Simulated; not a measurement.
# Cd6Mo2N8, PBE: a self-consistent calculation at fixed positions

Program: an electronic-structure code (development build), plane waves with its own PAW datasets. The cell is a known structure type with other elements put in, then strained and with its atoms displaced. It was generated, and needn't be a real material.

## Input

Lengths are in Å, energies in eV and positions fractional. Keys for the starting density, mixing and convergence are left out.

```yaml
crystal:
  lattice:
    - [7.215778, 0.000737, -0.004883]
    - [0.000638, 6.255925, 0.000828]
    - [-0.00396, 0.000775, 5.853939]
  atoms:
    - { symbol: Cd, position: [0.245413, 0.848681, 0.665731] }
    - { symbol: Cd, position: [0.272619, 0.158356, 0.173274] }
    - { symbol: Cd, position: [0.767457, 0.8519, 0.657999] }
    - { symbol: Cd, position: [0.745148, 0.160904, 0.140046] }
    - { symbol: Cd, position: [0.003527, 0.326029, 0.682847] }
    - { symbol: Cd, position: [0.485681, 0.6701, 0.170217] }
    - { symbol: Mo, position: [0.005939, 0.67032, 0.148245] }
    - { symbol: Mo, position: [0.501812, 0.325862, 0.682164] }
    - { symbol: "N", position: [0.745888, 0.833313, 0.014343] }
    - { symbol: "N", position: [0.743815, 0.170591, 0.525934] }
    - { symbol: "N", position: [0.243807, 0.822119, 0.01991] }
    - { symbol: "N", position: [0.240877, 0.164003, 0.545592] }
    - { symbol: "N", position: [0.009392, 0.290121, 0.099627] }
    - { symbol: "N", position: [0.504047, 0.721545, 0.599063] }
    - { symbol: "N", position: [2.6e-05, 0.674514, 0.592115] }
    - { symbol: "N", position: [0.491048, 0.312202, 0.086662] }
kpoints:
  mp_grid: { grid: [3, 3, 3], shift: [0.0, 0.0, 0.0] }
magnetization:
  spin_polarized: false
scf:
  occupations: { method: fermi_dirac }
  lower_state_search: "off"
hamiltonian:
  pseudopotentials: { kind: paw }
  xc: pbe
basis:
  ecutwfc: 420
```

## Result

- Free energy: -62494.3287 eV per cell, -3905.8955 eV per atom (its zero depends on the PAW datasets)
- Energy extrapolated to zero smearing: -62494.2707 eV per cell
- Valence electrons: 188
- k-points at the start of the run: 14
- Spin: not polarised

Electrons near each atom are the smooth valence density's integral over a sphere (radii in Å: Cd 1.40, Mo 1.40, N 1.02). The spheres may overlap, only waves up to 11 Å⁻¹ are summed, and the values aren't ionic charges.

| Atom | Electrons |
|---|---|
| Cd 1 | 19.21 |
| Cd 2 | 19.20 |
| Cd 3 | 19.19 |
| Cd 4 | 19.06 |
| Cd 5 | 18.80 |
| Cd 6 | 18.73 |
| Mo 7 | 12.13 |
| Mo 8 | 12.09 |
| N 9 | 4.67 |
| N 10 | 4.65 |
| N 11 | 4.75 |
| N 12 | 4.71 |
| N 13 | 4.64 |
| N 14 | 4.62 |
| N 15 | 4.67 |
| N 16 | 4.80 |

Long-wave Fourier components of the smooth valence density, as its integral over the cell times exp(-iG·r), in electrons:

| h k l | d, Å | Re | Im |
|---|---|---|---|
| 1 0 0 | 7.216 | -0.39 | -2.71 |
| 0 1 0 | 6.256 | 15.5 | -1.54 |
| 0 0 1 | 5.854 | 4.47 | 3.85 |
| 1 1 0 | 4.727 | 0.95 | -5.77 |
| 1 -1 0 | 4.726 | -2.30 | 8.49 |
| 1 0 -1 | 4.549 | -4.54 | -14.8 |
| 1 0 1 | 4.543 | -9.73 | 16.5 |
| 0 1 1 | 4.275 | -12.8 | -3.83 |
| 0 1 -1 | 4.274 | 8.32 | -7.78 |
| 1 -1 -1 | 3.679 | -0.83 | 4.52 |
| 1 1 -1 | 3.679 | 5.13 | 6.78 |
| 1 1 1 | 3.677 | 5.47 | -1.19 |
| 1 -1 1 | 3.675 | -1.37 | -3.24 |
| 2 0 0 | 3.608 | -11.4 | 5.31 |

This state isn't known to be the ground state.
